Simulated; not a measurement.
# Cd2P8, a composed functional: a self-consistent calculation at fixed positions

Program: an electronic-structure code (development build), plane waves with its own PAW datasets. The cell is strained, with displaced atoms. It was generated, and needn't be a real material.

## Input

Lengths are in Å, energies in eV and positions fractional. Keys for the starting density, mixing and convergence are left out.

```yaml
crystal:
  lattice:
    - [5.374102, 0.093678, 0.07202]
    - [0.092256, 5.219666, 0.064142]
    - [1.38846, 0.11578, 7.559897]
  atoms:
    - { symbol: Cd, position: [0.005309, 0.981696, 0.997954] }
    - { symbol: Cd, position: [0.99861, 0.499201, 0.484506] }
    - { symbol: P, position: [0.275002, 0.307532, 0.765997] }
    - { symbol: P, position: [0.739998, 0.815059, 0.738086] }
    - { symbol: P, position: [0.733483, 0.697457, 0.245898] }
    - { symbol: P, position: [0.246766, 0.186975, 0.247604] }
    - { symbol: P, position: [0.406152, 0.922723, 0.398101] }
    - { symbol: P, position: [0.580349, 0.388401, 0.097743] }
    - { symbol: P, position: [0.599725, 0.104216, 0.597552] }
    - { symbol: P, position: [0.41778, 0.605162, 0.896819] }
kpoints:
  mp_grid: { grid: [4, 4, 3], shift: [0.5, 0.5, 0.5] }
magnetization:
  spin_polarized: false
scf:
  occupations: { method: fermi_dirac }
  lower_state_search: "off"
hamiltonian:
  pseudopotentials: { kind: paw }
  xc:
    exchange: { pbe: { weight: 1.0, kappa: 1.134, mu: 0.1429 } }
    correlation: pbesol
basis:
  ecutwfc: 420
```

## Result

- Free energy: -22363.8824 eV per cell, -2236.3882 eV per atom (its zero depends on the PAW datasets)
- Energy extrapolated to zero smearing: -22363.8791 eV per cell
- Valence electrons: 80
- k-points at the start of the run: 24
- Spin: not polarised

Electrons near each atom are the smooth valence density's integral over a sphere (radii in Å: Cd 1.40, P 1.39). The spheres may overlap, only waves up to 11 Å⁻¹ are summed, and the values aren't ionic charges.

| Atom | Electrons |
|---|---|
| Cd 1 | 18.69 |
| Cd 2 | 18.67 |
| P 3 | 4.71 |
| P 4 | 4.81 |
| P 5 | 4.61 |
| P 6 | 4.84 |
| P 7 | 4.90 |
| P 8 | 4.74 |
| P 9 | 4.92 |
| P 10 | 4.90 |

Long-wave Fourier components of the smooth valence density, as its integral over the cell times exp(-iG·r), in electrons:

| h k l | d, Å | Re | Im |
|---|---|---|---|
| 0 0 1 | 7.539 | 0.33 | -1.55 |
| 1 0 0 | 5.271 | 21.5 | -0.34 |
| 0 1 0 | 5.216 | 0.70 | 1.31 |
| 1 0 1 | 4.774 | -0.58 | -3.16 |
| 0 1 1 | 4.338 | 24.1 | 3.12 |
| 0 1 -1 | 4.242 | 24.5 | 0.32 |
| 1 0 -1 | 3.974 | 0.08 | 0.47 |
| 0 0 2 | 3.769 | 23.2 | 3.36 |
| 1 1 0 | 3.764 | -6.32 | 1.41 |
| 1 -1 0 | 3.653 | 6.05 | -2.46 |
| 1 1 1 | 3.599 | 28.7 | 3.43 |
| 1 -1 1 | 3.450 | 28.7 | -0.36 |
| 1 0 2 | 3.392 | 32.3 | 2.79 |
| 1 1 -1 | 3.176 | 37.0 | -0.55 |

This state isn't known to be the ground state.
